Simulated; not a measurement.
# Ca2I4, PBEsol: a self-consistent calculation at fixed positions

Program: an electronic-structure code (development build), plane waves with its own PAW datasets. The cell is strained, with displaced atoms. It was generated, and needn't be a real material.

## Input

Lengths are in Å, energies in eV and positions fractional. Keys for the starting density, mixing and convergence are left out.

```yaml
crystal:
  lattice:
    - [6.763526, 3.902248, 0.028753]
    - [-2.213883, 3.831881, 0.018937]
    - [0.007626, 0.038373, 6.911902]
  atoms:
    - { symbol: Ca, position: [0.971967, 0.911959, 0.040259] }
    - { symbol: Ca, position: [0.484284, 0.493419, 0.004824] }
    - { symbol: I, position: [0.134338, 0.510585, 0.25493] }
    - { symbol: I, position: [0.652841, 0.920989, 0.239272] }
    - { symbol: I, position: [0.292326, 0.995371, 0.728511] }
    - { symbol: I, position: [0.822389, 0.438385, 0.787972] }
kpoints:
  mp_grid: { grid: [3, 4, 3], shift: [0.0, 0.0, 0.5] }
magnetization:
  spin_polarized: false
scf:
  occupations: { method: fermi_dirac, width: 0.0736 }
  lower_state_search: "off"
hamiltonian:
  pseudopotentials: { kind: paw }
  xc: pbesol
basis:
  ecutwfc: 420
```

## Result

- Free energy: -33325.4972 eV per cell, -5554.2495 eV per atom (its zero depends on the PAW datasets)
- Energy extrapolated to zero smearing: -33325.4972 eV per cell
- Valence electrons: 88
- k-points at the start of the run: 19
- Spin: not polarised

Electrons near each atom are the smooth valence density's integral over a sphere (radii in Å: Ca 1.40, I 1.40). The spheres may overlap, only waves up to 11 Å⁻¹ are summed, and the values aren't ionic charges.

| Atom | Electrons |
|---|---|
| Ca 1 | 8.59 |
| Ca 2 | 8.40 |
| I 3 | 15.20 |
| I 4 | 15.20 |
| I 5 | 15.10 |
| I 6 | 15.17 |

Long-wave Fourier components of the smooth valence density, as its integral over the cell times exp(-iG·r), in electrons:

| h k l | d, Å | Re | Im |
|---|---|---|---|
| 1 0 0 | 7.808 | 4.12 | 0.74 |
| 0 0 1 | 6.912 | 18.9 | -2.83 |
| 1 0 1 | 5.194 | 3.38 | 5.83 |
| 1 0 -1 | 5.156 | -1.62 | 7.14 |
| 0 1 0 | 4.425 | -1.64 | 6.12 |
| 2 0 0 | 3.904 | -10.9 | -4.20 |
| 1 -1 0 | 3.851 | -9.90 | -1.21 |
| 1 1 0 | 3.849 | -10.5 | -3.54 |
| 0 1 1 | 3.741 | 7.16 | 3.71 |
| 0 1 -1 | 3.712 | -15.6 | 1.01 |
| 0 0 2 | 3.456 | -31.8 | -2.09 |
| 2 0 1 | 3.410 | -24.4 | -8.58 |
| 2 0 -1 | 3.389 | 46.2 | 16.9 |
| 1 1 1 | 3.379 | 46.5 | 15.8 |

This state isn't known to be the ground state.
